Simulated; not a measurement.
# Gd4In2Ge4, a composed functional: a self-consistent calculation at fixed positions

Program: an electronic-structure code (development build), plane waves with its own PAW datasets. The cell is a slab in vacuum. It was generated, and needn't be a real material.

## Input

Lengths are in Å, energies in eV and positions fractional. Keys for the starting density, mixing and convergence are left out.

```yaml
crystal:
  lattice:
    - [10.97983, 0.0, 0.0]
    - [0.003331, 7.198846, 0.0]
    - [0.0, 0.0, 12.139731]
  atoms:
    - { symbol: Gd, position: [0.427778, 0.139955, 0.087973] }
    - { symbol: Gd, position: [0.949046, 0.308753, 0.109347] }
    - { symbol: Gd, position: [0.86594, 0.788014, 0.136599] }
    - { symbol: Gd, position: [0.389827, 0.694167, 0.133083] }
    - { symbol: In, position: [0.160057, 0.009079, 0.110983] }
    - { symbol: In, position: [0.616393, 0.482816, 0.107389] }
    - { symbol: Ge, position: [0.187953, 0.357492, 0.072455] }
    - { symbol: Ge, position: [0.716844, 0.070536, 0.04729] }
    - { symbol: Ge, position: [0.091362, 0.614798, 0.161404] }
    - { symbol: Ge, position: [0.59641, 0.896012, 0.165168] }
kpoints:
  mp_grid: { grid: [2, 3, 1], shift: [0.5, 0.0, 0.0] }
magnetization:
  spin_polarized: false
scf:
  occupations: { method: fermi_dirac, width: 0.1156 }
  lower_state_search: "off"
hamiltonian:
  pseudopotentials: { kind: paw }
  xc: { exchange: { pbe: 0.48, b88: 0.52 }, correlation: lyp }
basis:
  ecutwfc: 420
```

## Result

- Free energy: -65739.6274 eV per cell, -6573.9627 eV per atom (its zero depends on the PAW datasets)
- Energy extrapolated to zero smearing: -65738.4321 eV per cell
- Valence electrons: 154
- k-points at the start of the run: 3
- Spin: not polarised

Electrons near each atom are the smooth valence density's integral over a sphere (radii in Å: Gd 1.40, In 1.40, Ge 1.40). The spheres may overlap, only waves up to 11 Å⁻¹ are summed, and the values aren't ionic charges.

| Atom | Electrons |
|---|---|
| Gd 1 | 15.90 |
| Gd 2 | 15.92 |
| Gd 3 | 15.86 |
| Gd 4 | 15.88 |
| In 5 | 11.54 |
| In 6 | 11.46 |
| Ge 7 | 13.08 |
| Ge 8 | 12.93 |
| Ge 9 | 13.00 |
| Ge 10 | 13.12 |

Long-wave Fourier components of the smooth valence density, as its integral over the cell times exp(-iG·r), in electrons:

| h k l | d, Å | Re | Im |
|---|---|---|---|
| 0 0 1 | 12.140 | 110 | -94.9 |
| 1 0 0 | 10.980 | -0.89 | -1.41 |
| 1 0 1 | 8.143 | -3.35 | -2.23 |
| 1 0 -1 | 8.143 | 0.16 | -0.22 |
| 0 1 0 | 7.199 | 6.96 | 2.15 |
| 0 1 1 | 6.192 | 20.1 | -10.1 |
| 0 1 -1 | 6.192 | -6.67 | -7.75 |
| 0 0 2 | 6.070 | 17.1 | -121 |
| 1 1 0 | 6.021 | -20.9 | 7.13 |
| 1 -1 0 | 6.019 | -8.89 | 18.0 |
| 2 0 0 | 5.490 | 7.84 | -7.87 |
| 1 1 1 | 5.394 | -11.8 | 18.8 |
| 1 1 -1 | 5.394 | -16.0 | -8.29 |
| 1 -1 1 | 5.393 | 5.58 | 18.9 |

This state isn't known to be the ground state.
